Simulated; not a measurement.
# Cd2Cl8PdRb2, a composed functional: a self-consistent calculation at fixed positions

Program: an electronic-structure code (development build), plane waves with its own PAW datasets. The cell is a crystal's, with a point defect. It was generated, and needn't be a real material.

## Input

Lengths are in Å, energies in eV and positions fractional. Keys for the starting density, mixing and convergence are left out.

```yaml
crystal:
  lattice:
    - [5.872589, 3.545994, 0.025055]
    - [5.74507, -3.331899, -0.027749]
    - [3.40889, -0.0088, -9.144351]
  atoms:
    - { symbol: Cd, position: [0.15029, 0.118194, 0.609678] }
    - { symbol: Cd, position: [0.865817, 0.859594, 0.395356] }
    - { symbol: Cl, position: [0.922189, 0.894791, 0.696246] }
    - { symbol: Cl, position: [0.090908, 0.083356, 0.305159] }
    - { symbol: Cl, position: [0.884174, 0.348566, 0.864371] }
    - { symbol: Pd, position: [0.639511, 0.079566, 0.1361] }
    - { symbol: Cl, position: [0.120482, 0.623794, 0.134484] }
    - { symbol: Cl, position: [0.350248, 0.898541, 0.868708] }
    - { symbol: Cl, position: [0.972193, 0.008797, 0.015134] }
    - { symbol: Rb, position: [0.372661, 0.381324, 0.834945] }
    - { symbol: Rb, position: [0.606994, 0.643923, 0.170682] }
    - { symbol: Cl, position: [0.328415, 0.383766, 0.499473] }
    - { symbol: Cl, position: [0.639696, 0.663878, 0.493732] }
kpoints:
  mp_grid: { grid: [3, 3, 2], shift: [0.5, 0.0, 0.0] }
magnetization:
  spin_polarized: false
scf:
  occupations: { method: cold, width: 0.0529 }
  lower_state_search: "off"
hamiltonian:
  pseudopotentials: { kind: paw }
  xc: { exchange: b88, correlation: lyp }
basis:
  ecutwfc: 420
```

## Result

- Free energy: -38773.8727 eV per cell, -2982.6056 eV per atom (its zero depends on the PAW datasets)
- Energy extrapolated to zero smearing: -38773.8727 eV per cell
- Valence electrons: 132
- k-points at the start of the run: 10
- Spin: not polarised

Electrons near each atom are the smooth valence density's integral over a sphere (radii in Å: Cd 1.40, Cl 1.28, Pd 1.40, Rb 1.40). The spheres may overlap, only waves up to 11 Å⁻¹ are summed, and the values aren't ionic charges.

| Atom | Electrons |
|---|---|
| Cd 1 | 18.56 |
| Cd 2 | 18.66 |
| Cl 3 | 6.18 |
| Cl 4 | 6.19 |
| Cl 5 | 6.20 |
| Pd 6 | 17.36 |
| Cl 7 | 6.19 |
| Cl 8 | 6.25 |
| Cl 9 | 6.43 |
| Rb 10 | 7.45 |
| Rb 11 | 7.47 |
| Cl 12 | 6.19 |
| Cl 13 | 6.23 |

Long-wave Fourier components of the smooth valence density, as its integral over the cell times exp(-iG·r), in electrons:

| h k l | d, Å | Re | Im |
|---|---|---|---|
| 0 0 1 | 9.143 | -8.37 | -8.55 |
| 1 0 0 | 5.919 | 15.9 | 5.51 |
| 0 1 0 | 5.709 | 33.7 | -0.74 |
| 1 1 1 | 5.617 | 33.3 | 9.37 |
| 1 1 0 | 5.439 | 0.17 | 10.5 |
| 1 0 1 | 5.426 | 9.52 | 11.4 |
| 0 1 1 | 5.336 | 10.3 | -12.1 |
| 1 0 -1 | 4.610 | -41.0 | 1.59 |
| 0 0 2 | 4.571 | 4.43 | -9.76 |
| 0 1 -1 | 4.464 | -21.3 | 0.53 |
| 1 1 2 | 4.322 | -8.06 | 2.60 |
| 1 1 -1 | 4.088 | -14.6 | 3.75 |
| 1 0 2 | 3.974 | -4.24 | 5.90 |
| 0 1 2 | 3.969 | -14.7 | -9.36 |

This state isn't known to be the ground state.
